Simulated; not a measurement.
# Li6P2, PBE: a self-consistent calculation at fixed positions

Program: an electronic-structure code (development build), plane waves with its own PAW datasets. The cell is strained, with displaced atoms. It was generated, and needn't be a real material.

## Input

Lengths are in Å, energies in eV and positions fractional. Keys for the starting density, mixing and convergence are left out.

```yaml
crystal:
  lattice:
    - [4.315967, -0.013464, -0.075591]
    - [-2.169643, 3.7601, -0.03279]
    - [-0.135082, -0.145652, 7.716152]
  atoms:
    - { symbol: Li, position: [0.979331, 0.9579, 0.246315] }
    - { symbol: Li, position: [0.012963, 0.047509, 0.744703] }
    - { symbol: Li, position: [0.293869, 0.605283, 0.575574] }
    - { symbol: Li, position: [0.695035, 0.383329, 0.091] }
    - { symbol: Li, position: [0.359745, 0.686948, 0.939859] }
    - { symbol: Li, position: [0.67432, 0.34777, 0.430321] }
    - { symbol: P, position: [0.360959, 0.683142, 0.254297] }
    - { symbol: P, position: [0.637791, 0.338868, 0.736731] }
kpoints:
  mp_grid: { grid: [5, 5, 3], shift: [0.5, 0.0, 0.0] }
magnetization:
  spin_polarized: false
scf:
  occupations: { method: fermi_dirac }
  lower_state_search: "off"
hamiltonian:
  pseudopotentials: { kind: paw }
  xc: pbe
basis:
  ecutwfc: 420
```

## Result

- Free energy: -2744.6985 eV per cell, -343.0873 eV per atom (its zero depends on the PAW datasets)
- Energy extrapolated to zero smearing: -2744.6975 eV per cell
- Valence electrons: 28
- k-points at the start of the run: 38
- Spin: not polarised

Electrons near each atom are the smooth valence density's integral over a sphere (radii in Å: Li 1.40, P 1.39). The spheres may overlap, only waves up to 11 Å⁻¹ are summed, and the values aren't ionic charges.

| Atom | Electrons |
|---|---|
| Li 1 | 2.91 |
| Li 2 | 2.89 |
| Li 3 | 2.76 |
| Li 4 | 2.68 |
| Li 5 | 2.69 |
| Li 6 | 2.79 |
| P 7 | 4.49 |
| P 8 | 4.46 |

Long-wave Fourier components of the smooth valence density, as its integral over the cell times exp(-iG·r), in electrons:

| h k l | d, Å | Re | Im |
|---|---|---|---|
| 0 0 1 | 7.708 | -0.60 | -0.36 |
| 0 0 2 | 3.854 | -5.06 | -1.18 |
| 1 -1 0 | 3.752 | -1.48 | 0.01 |
| 0 1 0 | 3.751 | -3.83 | 0.23 |
| 1 0 0 | 3.728 | -3.02 | 0.28 |
| 0 1 -1 | 3.425 | -2.12 | 1.14 |
| 1 0 -1 | 3.423 | -0.24 | 0.10 |
| 1 -1 -1 | 3.389 | -0.40 | -0.25 |
| 1 -1 1 | 3.358 | 0.48 | 0.57 |
| 0 1 1 | 3.324 | 3.06 | 1.09 |
| 1 0 1 | 3.293 | -0.11 | 0.19 |
| 1 0 -2 | 2.748 | -3.68 | 0.20 |
| 0 1 -2 | 2.741 | -4.14 | -0.67 |
| 1 -1 -2 | 2.704 | -3.98 | 0.51 |

This state isn't known to be the ground state.
